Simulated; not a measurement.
# O8Li2Hf4Pd2, a composed functional: a self-consistent calculation at fixed positions

Program: an electronic-structure code (development build), plane waves with its own PAW datasets. The cell is a known structure type with other elements put in, at an estimated volume. It was generated, and needn't be a real material.

## Input

Lengths are in Å, energies in eV and positions fractional. Keys for the starting density, mixing and convergence are left out.

```yaml
crystal:
  lattice:
    - [3.781696, 3.504821, 0.0]
    - [3.781696, -3.504821, 0.0]
    - [0.027344, 0.0, -6.812337]
  atoms:
    - { symbol: O, position: [0.0924, 0.0924, 0.8402] }
    - { symbol: O, position: [0.9076, 0.9076, 0.1598] }
    - { symbol: O, position: [0.2781, 0.2781, 0.5289] }
    - { symbol: O, position: [0.7219, 0.7219, 0.4711] }
    - { symbol: O, position: [0.2066, 0.564, 0.8283] }
    - { symbol: O, position: [0.436, 0.7934, 0.1717] }
    - { symbol: O, position: [0.7934, 0.436, 0.1717] }
    - { symbol: O, position: [0.564, 0.2066, 0.8283] }
    - { symbol: Li, position: [0.1751, 0.8249, 0.0] }
    - { symbol: Li, position: [0.8249, 0.1751, 0.0] }
    - { symbol: Hf, position: [0.2178, 0.7822, 0.5] }
    - { symbol: Hf, position: [0.7822, 0.2178, 0.5] }
    - { symbol: Pd, position: [0.7146, 0.7146, 0.2443] }
    - { symbol: Pd, position: [0.2854, 0.2854, 0.7557] }
    - { symbol: Hf, position: [0.2966, 0.2966, 0.1782] }
    - { symbol: Hf, position: [0.7034, 0.7034, 0.8218] }
kpoints:
  mp_grid: { grid: [4, 4, 3], shift: [0.5, 0.5, 0.5] }
magnetization:
  spin_polarized: false
scf:
  occupations: { method: cold, width: 0.0575 }
  lower_state_search: "off"
hamiltonian:
  pseudopotentials: { kind: paw }
  xc: { exchange: { rpw86: 0.33, slater: 0.67 }, correlation: lda }
basis:
  ecutwfc: 420
```

## Result

- Free energy: -81150.6967 eV per cell, -5071.9185 eV per atom (its zero depends on the PAW datasets)
- Energy extrapolated to zero smearing: -81150.6958 eV per cell
- Valence electrons: 194
- k-points at the start of the run: 16
- Spin: not polarised

Electrons near each atom are the smooth valence density's integral over a sphere (radii in Å: O 0.95, Li 1.40, Hf 1.40, Pd 1.40). The spheres may overlap, only waves up to 11 Å⁻¹ are summed, and the values aren't ionic charges.

| Atom | Electrons |
|---|---|
| O 1 | 6.12 |
| O 2 | 6.12 |
| O 3 | 6.12 |
| O 4 | 6.12 |
| O 5 | 6.15 |
| O 6 | 6.15 |
| O 7 | 6.15 |
| O 8 | 6.15 |
| Li 9 | 5.40 |
| Li 10 | 5.40 |
| Hf 11 | 23.91 |
| Hf 12 | 23.91 |
| Pd 13 | 22.63 |
| Pd 14 | 22.63 |
| Hf 15 | 23.87 |
| Hf 16 | 23.87 |

Long-wave Fourier components of the smooth valence density, as its integral over the cell times exp(-iG·r), in electrons:

| h k l | d, Å | Re | Im |
|---|---|---|---|
| 0 0 1 | 6.812 | -14.6 | 0.00 |
| 0 1 0 | 5.141 | -8.06 | 0.00 |
| 1 0 0 | 5.141 | -8.06 | 0.00 |
| 0 1 1 | 4.109 | -5.08 | 0.00 |
| 1 0 1 | 4.109 | -5.08 | 0.00 |
| 0 1 -1 | 4.098 | -11.5 | 0.00 |
| 1 0 -1 | 4.098 | -11.5 | 0.00 |
| 1 1 0 | 3.782 | -15.4 | 0.00 |
| 1 -1 0 | 3.505 | 33.2 | 0.00 |
| 0 0 2 | 3.406 | -12.2 | 0.00 |
| 1 1 1 | 3.312 | -36.9 | 0.00 |
| 1 1 -1 | 3.301 | -33.5 | 0.00 |
| 1 -1 1 | 3.116 | 37.3 | 0.00 |
| 1 -1 -1 | 3.116 | 37.3 | 0.00 |

This state isn't known to be the ground state.
